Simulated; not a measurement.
# TbIrO6Ba2, PBE: a self-consistent calculation at fixed positions

Program: an electronic-structure code (development build), plane waves with its own PAW datasets. The cell is disordered. It was generated, and needn't be a real material.

## Input

Lengths are in Å, energies in eV and positions fractional. Keys for the starting density, mixing and convergence are left out.

```yaml
crystal:
  lattice:
    - [5.481354, -0.147864, -0.235541]
    - [-0.860311, 5.451771, -0.90021]
    - [-0.563073, 0.169675, 5.337318]
  atoms:
    - { symbol: Tb, position: [0.026481, 0.618863, 0.278543] }
    - { symbol: Ir, position: [0.07858, 0.106849, 0.059132] }
    - { symbol: O, position: [0.661123, 0.574019, 0.493976] }
    - { symbol: O, position: [0.842408, 0.810093, 0.792767] }
    - { symbol: O, position: [0.76819, 0.285479, 0.964837] }
    - { symbol: O, position: [0.660522, 0.013351, 0.725137] }
    - { symbol: O, position: [0.02618, 0.52331, 0.808177] }
    - { symbol: O, position: [0.372999, 0.793908, 0.641879] }
    - { symbol: Ba, position: [0.314529, 0.256972, 0.616745] }
    - { symbol: Ba, position: [0.562976, 0.921172, 0.165433] }
kpoints:
  mp_grid: { grid: [4, 4, 4], shift: [0.5, 0.5, 0.0] }
magnetization:
  spin_polarized: false
scf:
  occupations: { method: fermi_dirac }
  lower_state_search: "off"
hamiltonian:
  pseudopotentials: { kind: paw }
  xc: pbe
basis:
  ecutwfc: 420
```

## Result

- Free energy: -37166.8429 eV per cell, -3716.6843 eV per atom (its zero depends on the PAW datasets)
- Energy extrapolated to zero smearing: -37166.3744 eV per cell
- Valence electrons: 92
- k-points at the start of the run: 32
- Spin: not polarised

Electrons near each atom are the smooth valence density's integral over a sphere (radii in Å: Tb 1.40, Ir 1.40, O 0.95, Ba 1.40). The spheres may overlap, only waves up to 11 Å⁻¹ are summed, and the values aren't ionic charges.

| Atom | Electrons |
|---|---|
| Tb 1 | 16.85 |
| Ir 2 | 15.96 |
| O 3 | 5.44 |
| O 4 | 5.39 |
| O 5 | 5.50 |
| O 6 | 5.46 |
| O 7 | 5.39 |
| O 8 | 5.46 |
| Ba 9 | 7.51 |
| Ba 10 | 7.51 |

Long-wave Fourier components of the smooth valence density, as the integral over the cell of the density times exp(-iG·r), in electrons:

| h k l | d, Å | Re | Im |
|---|---|---|---|
| 0 1 0 | 5.452 | 2.58 | 6.06 |
| 1 0 0 | 5.326 | 18.4 | 1.32 |
| 0 0 1 | 5.256 | 7.65 | -0.92 |
| 1 -1 0 | 4.241 | -6.13 | -1.09 |
| 1 0 -1 | 4.110 | 20.3 | 15.3 |
| 0 1 -1 | 4.086 | 9.30 | -17.6 |
| 0 1 1 | 3.540 | 16.7 | -6.78 |
| 1 1 0 | 3.488 | -13.7 | 0.00 |
| 1 0 1 | 3.456 | 9.26 | -9.81 |
| 1 -1 -1 | 3.343 | 8.48 | 1.65 |
| 1 -1 1 | 3.260 | -5.19 | 8.98 |
| 1 1 -1 | 3.224 | 7.25 | -6.50 |
| 0 2 0 | 2.726 | 1.93 | -15.4 |
| 1 1 1 | 2.667 | 4.46 | -3.54 |

This state isn't known to be the ground state. Spin polarisation was switched off, and a magnetic state may lie much lower.
